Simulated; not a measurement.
# Ba3As2Br8, PBE: a self-consistent calculation at fixed positions

Program: an electronic-structure code (development build), plane waves with its own PAW datasets. The cell is disordered. It was generated, and needn't be a real material.

## Input

Lengths are in Å, energies in eV and positions fractional. Keys for the starting density, mixing and convergence are left out.

```yaml
crystal:
  lattice:
    - [7.380567, -1.591678, -0.85486]
    - [1.488371, 6.840081, 1.493448]
    - [1.572651, -0.59491, 7.344543]
  atoms:
    - { symbol: Ba, position: [0.249477, 0.063683, 0.674584] }
    - { symbol: Ba, position: [0.476115, 0.453457, 0.258028] }
    - { symbol: Ba, position: [0.820848, 0.122505, 0.02183] }
    - { symbol: As, position: [0.269656, 0.460609, 0.867627] }
    - { symbol: As, position: [0.04229, 0.646159, 0.634905] }
    - { symbol: Br, position: [0.172247, 0.742895, 0.067902] }
    - { symbol: Br, position: [0.600576, 0.386325, 0.698077] }
    - { symbol: Br, position: [0.995975, 0.329402, 0.357349] }
    - { symbol: Br, position: [0.546333, 0.88342, 0.382041] }
    - { symbol: Br, position: [0.22459, 0.061761, 0.224203] }
    - { symbol: Br, position: [0.545751, 0.745941, 0.842712] }
    - { symbol: Br, position: [0.87119, 0.714377, 0.322011] }
    - { symbol: Br, position: [0.853867, 0.606902, 0.979013] }
kpoints:
  mp_grid: { grid: [3, 3, 3], shift: [0.5, 0.5, 0.0] }
magnetization:
  spin_polarized: false
scf:
  occupations: { method: cold, width: 0.0512 }
  lower_state_search: "off"
hamiltonian:
  pseudopotentials: { kind: paw }
  xc: pbe
basis:
  ecutwfc: 420
```

## Result

- Free energy: -49834.6803 eV per cell, -3833.4369 eV per atom (its zero depends on the PAW datasets)
- Energy extrapolated to zero smearing: -49834.6807 eV per cell
- Valence electrons: 116
- k-points at the start of the run: 14
- Spin: not polarised

Electrons near each atom are the smooth valence density's integral over a sphere (radii in Å: Ba 1.40, As 1.40, Br 1.40). The spheres may overlap, only waves up to 11 Å⁻¹ are summed, and the values aren't ionic charges.

| Atom | Electrons |
|---|---|
| Ba 1 | 7.33 |
| Ba 2 | 7.30 |
| Ba 3 | 7.29 |
| As 4 | 13.72 |
| As 5 | 13.66 |
| Br 6 | 6.12 |
| Br 7 | 6.05 |
| Br 8 | 6.08 |
| Br 9 | 6.08 |
| Br 10 | 6.08 |
| Br 11 | 6.10 |
| Br 12 | 6.11 |
| Br 13 | 6.12 |

Long-wave Fourier components of the smooth valence density, as its integral over the cell times exp(-iG·r), in electrons:

| h k l | d, Å | Re | Im |
|---|---|---|---|
| 1 0 0 | 7.546 | 8.46 | -14.4 |
| 0 0 1 | 7.374 | 6.83 | 7.46 |
| 0 1 0 | 7.046 | -20.1 | 11.1 |
| 0 1 1 | 5.607 | -7.93 | -15.4 |
| 1 0 1 | 5.606 | 7.35 | -1.10 |
| 1 -1 0 | 5.260 | -0.34 | -3.91 |
| 1 1 0 | 5.047 | -6.76 | 10.7 |
| 1 0 -1 | 4.995 | -13.7 | -2.23 |
| 0 1 -1 | 4.700 | -0.57 | 10.4 |
| 1 1 1 | 4.623 | -1.19 | 3.83 |
| 1 -1 -1 | 4.388 | 4.88 | 18.1 |
| 1 -1 1 | 4.184 | 6.20 | 8.21 |
| 1 1 -1 | 3.820 | 21.8 | 6.77 |
| 2 0 0 | 3.773 | 0.18 | -2.67 |

This state isn't known to be the ground state.
